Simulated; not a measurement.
# I4Cu8N4, a composed functional: a self-consistent calculation at fixed positions

Program: an electronic-structure code (development build), plane waves with its own PAW datasets. The cell is a known structure type with other elements put in, then strained and with its atoms displaced. It was generated, and needn't be a real material.

## Input

Lengths are in Å, energies in eV and positions fractional. Keys for the starting density, mixing and convergence are left out.

```yaml
crystal:
  lattice:
    - [6.589388, -0.020071, -0.118619]
    - [-0.024677, 8.136883, -0.105902]
    - [-0.116179, -0.084362, 6.182495]
  atoms:
    - { symbol: I, position: [0.424086, 0.373808, 0.357981] }
    - { symbol: I, position: [0.559294, 0.623891, 0.885936] }
    - { symbol: I, position: [0.088427, 0.878027, 0.878751] }
    - { symbol: I, position: [0.913495, 0.112201, 0.368858] }
    - { symbol: Cu, position: [0.646695, 0.657664, 0.310873] }
    - { symbol: Cu, position: [0.364594, 0.30751, 0.844067] }
    - { symbol: Cu, position: [0.848895, 0.201615, 0.848942] }
    - { symbol: Cu, position: [0.141259, 0.80079, 0.323411] }
    - { symbol: Cu, position: [0.49299, 0.975955, 0.647551] }
    - { symbol: Cu, position: [0.526503, 0.025508, 0.154076] }
    - { symbol: Cu, position: [0.001437, 0.484946, 0.151658] }
    - { symbol: Cu, position: [0.981359, 0.55208, 0.657292] }
    - { symbol: "N", position: [0.449431, 0.848751, 0.374005] }
    - { symbol: "N", position: [0.576482, 0.133029, 0.848777] }
    - { symbol: "N", position: [0.05385, 0.396501, 0.882637] }
    - { symbol: "N", position: [0.920287, 0.624959, 0.386687] }
kpoints:
  mp_grid: { grid: [3, 3, 3], shift: [0.5, 0.0, 0.0] }
magnetization:
  spin_polarized: false
scf:
  occupations: { method: cold, width: 0.207 }
  lower_state_search: "off"
hamiltonian:
  pseudopotentials: { kind: paw }
  xc: { exchange: { slater: 0.56, rpw86: 0.44 }, correlation: vwn5 }
basis:
  ecutwfc: 420
```

## Result

- Free energy: -84330.7508 eV per cell, -5270.6719 eV per atom (its zero depends on the PAW datasets)
- Energy extrapolated to zero smearing: -84330.7403 eV per cell
- Valence electrons: 240
- k-points at the start of the run: 14
- Spin: not polarised

Electrons near each atom are the smooth valence density's integral over a sphere (radii in Å: I 1.40, Cu 1.40, N 1.02). The spheres may overlap, only waves up to 11 Å⁻¹ are summed, and the values aren't ionic charges.

| Atom | Electrons |
|---|---|
| I 1 | 15.06 |
| I 2 | 15.06 |
| I 3 | 15.03 |
| I 4 | 15.00 |
| Cu 5 | 18.70 |
| Cu 6 | 18.30 |
| Cu 7 | 18.54 |
| Cu 8 | 18.32 |
| Cu 9 | 18.76 |
| Cu 10 | 18.28 |
| Cu 11 | 18.81 |
| Cu 12 | 18.81 |
| N 13 | 4.63 |
| N 14 | 4.80 |
| N 15 | 4.73 |
| N 16 | 4.85 |

Long-wave Fourier components of the smooth valence density, as its integral over the cell times exp(-iG·r), in electrons:

| h k l | d, Å | Re | Im |
|---|---|---|---|
| 0 1 0 | 8.134 | -4.77 | 3.45 |
| 1 0 0 | 6.586 | -2.55 | 5.35 |
| 0 0 1 | 6.178 | 7.47 | -5.11 |
| 1 -1 0 | 5.136 | -30.5 | -7.76 |
| 1 1 0 | 5.102 | -22.0 | 5.22 |
| 0 1 -1 | 4.985 | -28.2 | -23.5 |
| 0 1 1 | 4.857 | 23.3 | -16.7 |
| 1 0 -1 | 4.591 | -3.77 | 0.05 |
| 1 0 1 | 4.425 | 2.04 | -0.51 |
| 0 2 0 | 4.067 | 16.4 | -10.9 |
| 1 1 -1 | 4.024 | 7.31 | 3.39 |
| 1 -1 -1 | 3.973 | 2.15 | 11.2 |
| 1 -1 1 | 3.926 | -2.47 | 1.08 |
| 1 1 1 | 3.849 | -2.37 | -1.78 |

This state isn't known to be the ground state.
